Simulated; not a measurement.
# Au3Li, PBE with spin-orbit coupling: a self-consistent calculation at fixed positions

Program: an electronic-structure code (development build), plane waves with its own PAW datasets. The cell matches entry 1510505 of the Crystallography Open Database, at 1.050 times its volume per atom.

## Input

Lengths are in Å, energies in eV and positions fractional. Keys for the starting density, mixing and convergence are left out.

```yaml
crystal:
  lattice:
    - [4.03812369, 0.0, 0.0]
    - [0.0, 4.03812369, 0.0]
    - [0.0, 0.0, 4.03812369]
  atoms:
    - { symbol: Au, position: [0.0, 0.5, 0.5] }
    - { symbol: Au, position: [0.5, 0.0, 0.5] }
    - { symbol: Au, position: [0.5, 0.5, 0.0] }
    - { symbol: Li, position: [0.0, 0.0, 0.0] }
kpoints:
  mp_grid: { grid: [5, 5, 5], shift: [0.5, 0.5, 0.5] }
magnetization:
  noncollinear: true
  spin_orbit: true
scf:
  occupations: { method: gaussian, width: 0.0685 }
hamiltonian:
  pseudopotentials: { kind: paw_fr }
  xc: pbe
basis:
  ecutwfc: 420
```

## Result

- Free energy: -39766.5789 eV per cell, -9941.6447 eV per atom (its zero depends on the PAW datasets)
- Energy extrapolated to zero smearing: -39766.5772 eV per cell
- Valence electrons: 60
- k-points at the start of the run: 10
- Spin: spinor wavefunctions, with every site's spin moment under 0.01 μB

Electrons near each atom are the smooth valence density's integral over a sphere (radii in Å: Au 1.40, Li 1.40). The spheres may overlap, only waves up to 11 Å⁻¹ are summed, and the values aren't ionic charges.

| Atom | Electrons |
|---|---|
| Au 1 | 17.84 |
| Au 2 | 17.84 |
| Au 3 | 17.84 |
| Li 4 | 2.84 |

Long-wave Fourier components of the smooth valence density, as its integral over the cell times exp(-iG·r), in electrons:

| h k l | d, Å | Re | Im |
|---|---|---|---|
| 0 0 1 | 4.038 | -12.2 | 0.00 |
| 0 1 0 | 4.038 | -12.2 | 0.00 |
| 1 0 0 | 4.038 | -12.2 | 0.00 |
| 0 1 1 | 2.855 | -9.37 | 0.00 |
| 0 1 -1 | 2.855 | -9.37 | 0.00 |
| 1 0 1 | 2.855 | -9.37 | 0.00 |
| 1 0 -1 | 2.855 | -9.37 | 0.00 |
| 1 1 0 | 2.855 | -9.37 | 0.00 |
| 1 -1 0 | 2.855 | -9.37 | 0.00 |
| 1 1 1 | 2.331 | 28.1 | 0.00 |
| 1 1 -1 | 2.331 | 28.1 | 0.00 |
| 1 -1 1 | 2.331 | 28.1 | 0.00 |
| 1 -1 -1 | 2.331 | 28.1 | 0.00 |
| 0 0 2 | 2.019 | 22.9 | 0.00 |

This state isn't known to be the ground state.
